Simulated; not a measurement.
# Cu2O4H4, r2SCAN +U: a self-consistent calculation at fixed positions

Program: an electronic-structure code (development build), plane waves with its own PAW datasets. The cell is a known structure type with other elements put in, at an estimated volume. It was generated, and needn't be a real material.

## Input

Lengths are in Å, energies in eV and positions fractional. Keys for the starting density, mixing and convergence are left out.

```yaml
crystal:
  lattice:
    - [3.09422543, 0.0, 0.0]
    - [-3.09422543, 5.3593595, 0.0]
    - [0.0, 0.0, 4.6973653]
  atoms:
    - { symbol: Cu, position: [0.0, 0.0, 0.0] }
    - { symbol: Cu, position: [0.0, 0.5, 0.0] }
    - { symbol: O, position: [0.3333, 0.33335, 0.7813] }
    - { symbol: O, position: [0.3333, 0.83335, 0.7813] }
    - { symbol: O, position: [0.6667, 0.16665, 0.2187] }
    - { symbol: O, position: [0.6667, 0.66665, 0.2187] }
    - { symbol: H, position: [0.3616, 0.3192, 0.5839] }
    - { symbol: H, position: [0.3616, 0.8192, 0.5839] }
    - { symbol: H, position: [0.6384, 0.1808, 0.4161] }
    - { symbol: H, position: [0.6384, 0.6808, 0.4161] }
kpoints:
  mp_grid: { grid: [7, 4, 4], shift: [0.5, 0.5, 0.0] }
magnetization:
  spin_polarized: true
scf:
  occupations: { method: fermi_dirac, width: 0.0377 }
hamiltonian:
  pseudopotentials: { kind: paw }
  xc: r2scan
  hubbard: { projectors: atomic, sites: [{ species: Cu, l: d, u_eff: 3.5 }] }
basis:
  ecutwfc: 500
```

## Result

- Free energy: -15596.9094 eV per cell, -1559.6909 eV per atom (its zero depends on the PAW datasets)
- Energy extrapolated to zero smearing: -15596.9094 eV per cell
- Valence electrons: 66
- k-points at the start of the run: 56
- Spin: collinear
- Total spin moment of the cell: about 2.0 μB

Electrons near each atom are the smooth valence density's integral over a sphere (radii in Å: Cu 1.40, O 0.95, H 0.66). The spheres may overlap, only waves up to 11 Å⁻¹ are summed, and the values aren't ionic charges. The spin moments are the program's own, from other spheres that don't overlap.

| Atom | Electrons | Spin moment, μB |
|---|---|---|
| Cu 1 | 18.83 | 0.76 |
| Cu 2 | 18.83 | 0.76 |
| O 3 | 5.94 | 0.05 |
| O 4 | 5.94 | 0.05 |
| O 5 | 5.94 | 0.05 |
| O 6 | 5.94 | 0.05 |
| H 7 | 1.14 | 0.00 |
| H 8 | 1.14 | 0.00 |
| H 9 | 1.14 | 0.00 |
| H 10 | 1.14 | 0.00 |

Long-wave Fourier components of the smooth valence density, as the integral over the cell of the density times exp(-iG·r), in electrons:

| h k l | d, Å | Re | Im |
|---|---|---|---|
| 0 0 1 | 4.697 | 35.1 | 0.00 |
| 0 2 0 | 2.680 | 17.9 | 0.00 |
| 1 0 0 | 2.680 | 17.9 | 0.00 |
| 1 -2 0 | 2.680 | 18.7 | 0.00 |
| 0 0 2 | 2.349 | 12.2 | 0.00 |
| 0 2 1 | 2.328 | 11.6 | 0.00 |
| 0 2 -1 | 2.328 | 38.0 | 0.00 |
| 1 0 1 | 2.328 | 37.8 | 0.00 |
| 1 0 -1 | 2.328 | 11.7 | 0.00 |
| 1 -2 1 | 2.328 | 11.0 | 0.00 |
| 1 -2 -1 | 2.328 | 37.3 | 0.00 |
| 0 2 2 | 1.766 | 22.3 | 0.00 |
| 0 2 -2 | 1.766 | 27.6 | 0.00 |
| 1 0 2 | 1.766 | 27.3 | 0.00 |

This state isn't known to be the ground state.
